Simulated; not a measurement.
# NH3, PBE: a self-consistent calculation at fixed positions

Program: an electronic-structure code (development build), plane waves with its own PAW datasets. The system is an isolated atom, molecule or cluster in a periodic box.

## Input

Lengths are in Å, energies in eV and positions fractional. Keys for the starting density, mixing and convergence are left out.

```yaml
crystal:
  lattice:
    - [11.359417, 0.0, 0.0]
    - [0.0, 11.06528, 0.0]
    - [0.0, 0.0, 10.85526]
  atoms:
    - { symbol: "N", position: [0.495613644, 0.502574054, 0.524920091] }
    - { symbol: H, position: [0.495392019, 0.444569283, 0.453170522] }
    - { symbol: H, position: [0.566942265, 0.555430717, 0.524654737] }
    - { symbol: H, position: [0.433057735, 0.553068414, 0.546829478] }
kpoints:
  mp_grid: { grid: [1, 1, 1], shift: [0.0, 0.0, 0.0] }
magnetization:
  spin_polarized: false
scf:
  occupations: { method: fermi_dirac }
  lower_state_search: "off"
hamiltonian:
  pseudopotentials: { kind: paw }
  xc: pbe
basis:
  ecutwfc: 420
```

## Result

- Free energy: -432.3048 eV per cell, -108.0762 eV per atom (its zero depends on the PAW datasets)
- Energy extrapolated to zero smearing: -432.3048 eV per cell
- Valence electrons: 8
- k-points at the start of the run: 1
- Spin: not polarised

Electrons near each atom are the smooth valence density's integral over a sphere (radii in Å: N 1.02, H 0.66). The spheres may overlap, only waves up to 11 Å⁻¹ are summed, and the values aren't ionic charges.

| Atom | Electrons |
|---|---|
| N 1 | 5.56 |
| H 2 | 0.96 |
| H 3 | 1.00 |
| H 4 | 1.12 |

Long-wave Fourier components of the smooth valence density, as its integral over the cell times exp(-iG·r), in electrons:

| h k l | d, Å | Re | Im |
|---|---|---|---|
| 1 0 0 | 11.359 | -7.62 | -0.16 |
| 0 1 0 | 11.065 | -7.60 | 0.32 |
| 0 0 1 | 10.855 | -7.56 | 0.99 |
| 1 1 0 | 7.926 | 7.24 | -0.12 |
| 1 -1 0 | 7.926 | 7.26 | 0.43 |
| 1 0 1 | 7.848 | 7.24 | -0.79 |
| 1 0 -1 | 7.848 | 7.16 | 1.08 |
| 0 1 1 | 7.749 | 7.06 | -1.26 |
| 0 1 -1 | 7.749 | 7.31 | 0.63 |
| 1 1 1 | 6.401 | -6.77 | 1.04 |
| 1 1 -1 | 6.401 | -6.93 | -0.78 |
| 1 -1 1 | 6.401 | -7.02 | 0.47 |
| 1 -1 -1 | 6.401 | -6.70 | -1.30 |
| 2 0 0 | 5.680 | 6.61 | 0.30 |

This state isn't known to be the ground state.
